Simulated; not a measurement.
# Mg4Ge2O8, r2SCAN: a self-consistent calculation at fixed positions

Program: an electronic-structure code (development build), plane waves with its own PAW datasets. The cell matches entry 9010486 of the Crystallography Open Database, at 1.000 times its volume per atom.

## Input

Lengths are in Å, energies in eV and positions fractional. Keys for the starting density, mixing and convergence are left out.

```yaml
crystal:
  lattice:
    - [0.0, 4.123644, 4.123644]
    - [4.123644, 0.0, 4.123644]
    - [4.123644, 4.123644, 0.0]
  atoms:
    - { symbol: Mg, position: [0.0, 0.0, 0.0] }
    - { symbol: Mg, position: [0.5, 0.0, 0.0] }
    - { symbol: Mg, position: [0.0, 0.0, 0.5] }
    - { symbol: Mg, position: [0.0, 0.5, 0.0] }
    - { symbol: Ge, position: [0.625, 0.625, 0.625] }
    - { symbol: Ge, position: [0.375, 0.375, 0.375] }
    - { symbol: O, position: [0.7498, 0.7498, 0.2506] }
    - { symbol: O, position: [0.2502, 0.7494, 0.2502] }
    - { symbol: O, position: [0.7498, 0.7498, 0.7498] }
    - { symbol: O, position: [0.7494, 0.2502, 0.2502] }
    - { symbol: O, position: [0.7498, 0.2506, 0.7498] }
    - { symbol: O, position: [0.2502, 0.2502, 0.7494] }
    - { symbol: O, position: [0.2506, 0.7498, 0.7498] }
    - { symbol: O, position: [0.2502, 0.2502, 0.2502] }
kpoints:
  mp_grid: { grid: [4, 4, 4], shift: [0.0, 0.0, 0.0] }
magnetization:
  spin_polarized: false
scf:
  occupations: { method: fermi_dirac }
  lower_state_search: "off"
hamiltonian:
  pseudopotentials: { kind: paw }
  xc: r2scan
basis:
  ecutwfc: 500
```

## Result

- Free energy: -20875.2470 eV per cell, -1491.0891 eV per atom (its zero depends on the PAW datasets)
- Energy extrapolated to zero smearing: -20875.2470 eV per cell
- Valence electrons: 116
- k-points at the start of the run: 8
- Spin: not polarised

Electrons near each atom are the smooth valence density's integral over a sphere (radii in Å: Mg 1.40, Ge 1.40, O 0.95). The spheres may overlap, only waves up to 11 Å⁻¹ are summed, and the values aren't ionic charges.

| Atom | Electrons |
|---|---|
| Mg 1 | 9.82 |
| Mg 2 | 9.82 |
| Mg 3 | 9.82 |
| Mg 4 | 9.82 |
| Ge 5 | 14.62 |
| Ge 6 | 14.62 |
| O 7 | 5.84 |
| O 8 | 5.84 |
| O 9 | 5.84 |
| O 10 | 5.84 |
| O 11 | 5.84 |
| O 12 | 5.84 |
| O 13 | 5.84 |
| O 14 | 5.84 |

Long-wave Fourier components of the smooth valence density, as its integral over the cell times exp(-iG·r), in electrons:

| h k l | d, Å | Re | Im |
|---|---|---|---|
| 0 0 1 | 4.762 | 0.37 | 0.00 |
| 0 1 0 | 4.762 | 0.37 | 0.00 |
| 1 0 0 | 4.762 | 0.37 | 0.00 |
| 1 1 1 | 4.762 | -0.37 | 0.00 |
| 0 1 -1 | 2.916 | 18.4 | 0.00 |
| 1 0 -1 | 2.916 | 18.4 | 0.00 |
| 1 1 2 | 2.916 | -18.4 | 0.00 |
| 1 2 1 | 2.916 | -18.4 | 0.00 |
| 1 -1 0 | 2.916 | 18.4 | 0.00 |
| 2 1 1 | 2.916 | -18.4 | 0.00 |
| 0 1 2 | 2.487 | 25.2 | 0.00 |
| 0 2 1 | 2.487 | 25.2 | 0.00 |
| 1 0 2 | 2.487 | 25.2 | 0.00 |
| 1 1 -1 | 2.487 | -25.2 | 0.00 |

This state isn't known to be the ground state.
